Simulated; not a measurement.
# InNSc3, r2SCAN: a self-consistent calculation at fixed positions

Program: an electronic-structure code (development build), plane waves with its own PAW datasets. The cell is strained, with displaced atoms. It was generated, and needn't be a real material.

## Input

Lengths are in Å, energies in eV and positions fractional. Keys for the starting density, mixing and convergence are left out.

```yaml
crystal:
  lattice:
    - [4.289512, -0.058559, 0.073806]
    - [-0.058559, 4.443485, 0.093443]
    - [0.073806, 0.093443, 4.412145]
  atoms:
    - { symbol: In, position: [0.997683, 0.997437, 0.998916] }
    - { symbol: "N", position: [0.493087, 0.503655, 0.510944] }
    - { symbol: Sc, position: [0.504218, 0.495697, 0.99549] }
    - { symbol: Sc, position: [0.998628, 0.500579, 0.509289] }
    - { symbol: Sc, position: [0.499307, 0.0034, 0.496971] }
kpoints:
  mp_grid: { grid: [4, 4, 4], shift: [0.5, 0.0, 0.5] }
magnetization:
  spin_polarized: false
scf:
  occupations: { method: fermi_dirac, width: 0.0813 }
  lower_state_search: "off"
hamiltonian:
  pseudopotentials: { kind: paw }
  xc: r2scan
basis:
  ecutwfc: 500
```

## Result

- Free energy: -12424.5775 eV per cell, -2484.9155 eV per atom (its zero depends on the PAW datasets)
- Energy extrapolated to zero smearing: -12424.5537 eV per cell
- Valence electrons: 51
- k-points at the start of the run: 32
- Spin: not polarised

Electrons near each atom are the smooth valence density's integral over a sphere (radii in Å: In 1.40, N 1.02, Sc 1.40). The spheres may overlap, only waves up to 11 Å⁻¹ are summed, and the values aren't ionic charges.

| Atom | Electrons |
|---|---|
| In 1 | 11.75 |
| N 2 | 5.02 |
| Sc 3 | 9.76 |
| Sc 4 | 9.84 |
| Sc 5 | 9.74 |

Long-wave Fourier components of the smooth valence density, as the integral over the cell of the density times exp(-iG·r), in electrons:

| h k l | d, Å | Re | Im |
|---|---|---|---|
| 0 1 0 | 4.439 | -2.52 | -0.11 |
| 0 0 1 | 4.407 | -2.50 | 0.92 |
| 1 0 0 | 4.287 | -2.49 | 0.21 |
| 0 1 1 | 3.197 | 5.06 | -0.93 |
| 1 0 1 | 3.128 | 4.96 | 0.54 |
| 1 -1 0 | 3.127 | 4.95 | -0.37 |
| 0 1 -1 | 3.063 | 4.86 | 0.86 |
| 1 1 0 | 3.042 | 4.82 | 0.39 |
| 1 0 -1 | 3.021 | 4.78 | 0.29 |
| 1 1 1 | 2.569 | 19.8 | 0.27 |
| 1 -1 -1 | 2.556 | 19.7 | -0.49 |
| 1 -1 1 | 2.545 | 19.6 | -0.10 |
| 1 1 -1 | 2.442 | 18.8 | -0.12 |
| 0 2 0 | 2.220 | 22.0 | 0.08 |

This state isn't known to be the ground state.
